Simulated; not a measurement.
# Pt2Bi2, a composed functional: a self-consistent calculation at fixed positions

Program: an electronic-structure code (development build), plane waves with its own PAW datasets. The cell is a known structure type with other elements put in, at an estimated volume. It was generated, and needn't be a real material.

## Input

Lengths are in Å, energies in eV and positions fractional. Keys for the starting density, mixing and convergence are left out.

```yaml
crystal:
  lattice:
    - [2.143619, 3.712851, 0.0]
    - [-2.143619, 3.712851, 0.0]
    - [0.0, 0.0, 5.68033]
  atoms:
    - { symbol: Pt, position: [0.0, 0.0, 0.0] }
    - { symbol: Pt, position: [0.0, 0.0, 0.5] }
    - { symbol: Bi, position: [0.3333, 0.3334, 0.25] }
    - { symbol: Bi, position: [0.6666, 0.6667, 0.75] }
kpoints:
  mp_grid: { grid: [5, 5, 3], shift: [0.0, 0.0, 0.0] }
magnetization:
  spin_polarized: false
scf:
  occupations: { method: fermi_dirac, width: 0.0313 }
  lower_state_search: "off"
hamiltonian:
  pseudopotentials: { kind: paw }
  xc:
    exchange: { pbe: { weight: 1.0, kappa: 0.534, mu: 0.1756 } }
    correlation: lda
basis:
  ecutwfc: 420
```

## Result

- Free energy: -49889.2903 eV per cell, -12472.3226 eV per atom (its zero depends on the PAW datasets)
- Energy extrapolated to zero smearing: -49889.2850 eV per cell
- Valence electrons: 66
- k-points at the start of the run: 18
- Spin: not polarised

Electrons near each atom are the smooth valence density's integral over a sphere (radii in Å: Pt 1.40, Bi 1.40). The spheres may overlap, only waves up to 11 Å⁻¹ are summed, and the values aren't ionic charges.

| Atom | Electrons |
|---|---|
| Pt 1 | 17.08 |
| Pt 2 | 17.08 |
| Bi 3 | 12.91 |
| Bi 4 | 12.91 |

Long-wave Fourier components of the smooth valence density, as its integral over the cell times exp(-iG·r), in electrons:

| h k l | d, Å | Re | Im |
|---|---|---|---|
| 0 1 0 | 3.713 | 16.1 | 0.00 |
| 1 0 0 | 3.713 | 16.1 | 0.00 |
| 1 1 0 | 3.713 | 16.1 | 0.00 |
| 0 1 1 | 3.108 | -14.2 | 0.00 |
| 0 1 -1 | 3.108 | 14.2 | 0.00 |
| 1 0 1 | 3.108 | -14.2 | 0.00 |
| 1 0 -1 | 3.108 | 14.2 | 0.00 |
| 1 1 1 | 3.108 | 14.2 | 0.00 |
| 1 1 -1 | 3.108 | -14.2 | 0.00 |
| 0 0 2 | 2.840 | 5.92 | 0.00 |
| 0 1 2 | 2.256 | 21.0 | 0.00 |
| 0 1 -2 | 2.256 | 21.0 | 0.00 |
| 1 0 2 | 2.256 | 21.0 | 0.00 |
| 1 0 -2 | 2.256 | 21.0 | 0.00 |

This state isn't known to be the ground state.
